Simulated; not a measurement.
# O6Sr2CuTe, LDA +U: a self-consistent calculation at fixed positions

Program: an electronic-structure code (development build), plane waves with its own PAW datasets. The cell is strained, with displaced atoms. It was generated, and needn't be a real material.

## Input

Lengths are in Å, energies in eV and positions fractional. Keys for the starting density, mixing and convergence are left out.

```yaml
crystal:
  lattice:
    - [-0.017696, 5.557813, 0.058035]
    - [5.560158, -0.017696, -0.083048]
    - [2.835965, 2.724821, -4.380229]
  atoms:
    - { symbol: O, position: [0.238593, 0.285931, 0.988959] }
    - { symbol: O, position: [0.29263, 0.749016, 0.04752] }
    - { symbol: O, position: [0.797297, 0.682965, 0.012586] }
    - { symbol: O, position: [0.705832, 0.219295, 0.998392] }
    - { symbol: O, position: [0.279278, 0.287755, 0.409935] }
    - { symbol: O, position: [0.701697, 0.711168, 0.605988] }
    - { symbol: Sr, position: [0.752314, 0.198039, 0.520947] }
    - { symbol: Sr, position: [0.217975, 0.800951, 0.487953] }
    - { symbol: Cu, position: [0.977982, 0.975605, 0.02506] }
    - { symbol: Te, position: [0.46683, 0.506253, 0.013416] }
kpoints:
  mp_grid: { grid: [4, 4, 4], shift: [0.0, 0.5, 0.0] }
magnetization:
  spin_polarized: true
scf:
  occupations: { method: fermi_dirac }
hamiltonian:
  pseudopotentials: { kind: paw }
  xc: lda
  hubbard:
    projectors: all-electron-ortho-atomic
    sites:
      - { species: Cu, l: d, u_eff: 3.55 }
      - { species: O, l: p, u_eff: 0.0 }
    v: [{ species: [Cu, O], l: [d, p], v: 1.12, r_cut: 2.347 }]
basis:
  ecutwfc: 420
```

## Result

- Free energy: -23603.3451 eV per cell, -2360.3345 eV per atom (its zero depends on the PAW datasets)
- Energy extrapolated to zero smearing: -23603.3419 eV per cell
- Valence electrons: 91
- k-points at the start of the run: 32
- Spin: collinear
- Total spin moment of the cell: about 1.0 μB

Electrons near each atom are the smooth valence density's integral over a sphere (radii in Å: O 0.95, Sr 1.40, Cu 1.40, Te 1.40). The spheres may overlap, only waves up to 11 Å⁻¹ are summed, and the values aren't ionic charges. The spin moments are the program's own, from other spheres that don't overlap.

| Atom | Electrons | Spin moment, μB |
|---|---|---|
| O 1 | 5.74 | 0.05 |
| O 2 | 5.89 | 0.03 |
| O 3 | 5.63 | 0.15 |
| O 4 | 5.60 | 0.16 |
| O 5 | 5.86 | 0.01 |
| O 6 | 5.80 | 0.02 |
| Sr 7 | 8.01 | 0.00 |
| Sr 8 | 8.04 | 0.00 |
| Cu 9 | 18.51 | 0.52 |
| Te 10 | 16.46 | 0.00 |

Long-wave Fourier components of the smooth valence density, as its integral over the cell times exp(-iG·r), in electrons:

| h k l | d, Å | Re | Im |
|---|---|---|---|
| 0 1 1 | 4.753 | -2.39 | 1.26 |
| 1 0 0 | 4.732 | 2.57 | -0.43 |
| 1 0 1 | 4.645 | -3.84 | -1.65 |
| 0 1 0 | 4.627 | 3.74 | 2.72 |
| 0 0 1 | 4.366 | 27.2 | -4.33 |
| 1 -1 0 | 3.941 | 24.7 | 1.14 |
| 1 1 1 | 3.918 | 23.6 | 2.24 |
| 1 -1 -1 | 2.979 | 23.1 | 3.16 |
| 1 1 2 | 2.925 | 23.6 | -0.78 |
| 1 1 0 | 2.907 | 22.6 | 6.95 |
| 1 -1 1 | 2.875 | 22.0 | -0.13 |
| 0 2 1 | 2.779 | 22.9 | -1.65 |
| 2 0 1 | 2.778 | 24.5 | 9.07 |
| 0 1 2 | 2.610 | 14.8 | -1.88 |

This state isn't known to be the ground state.
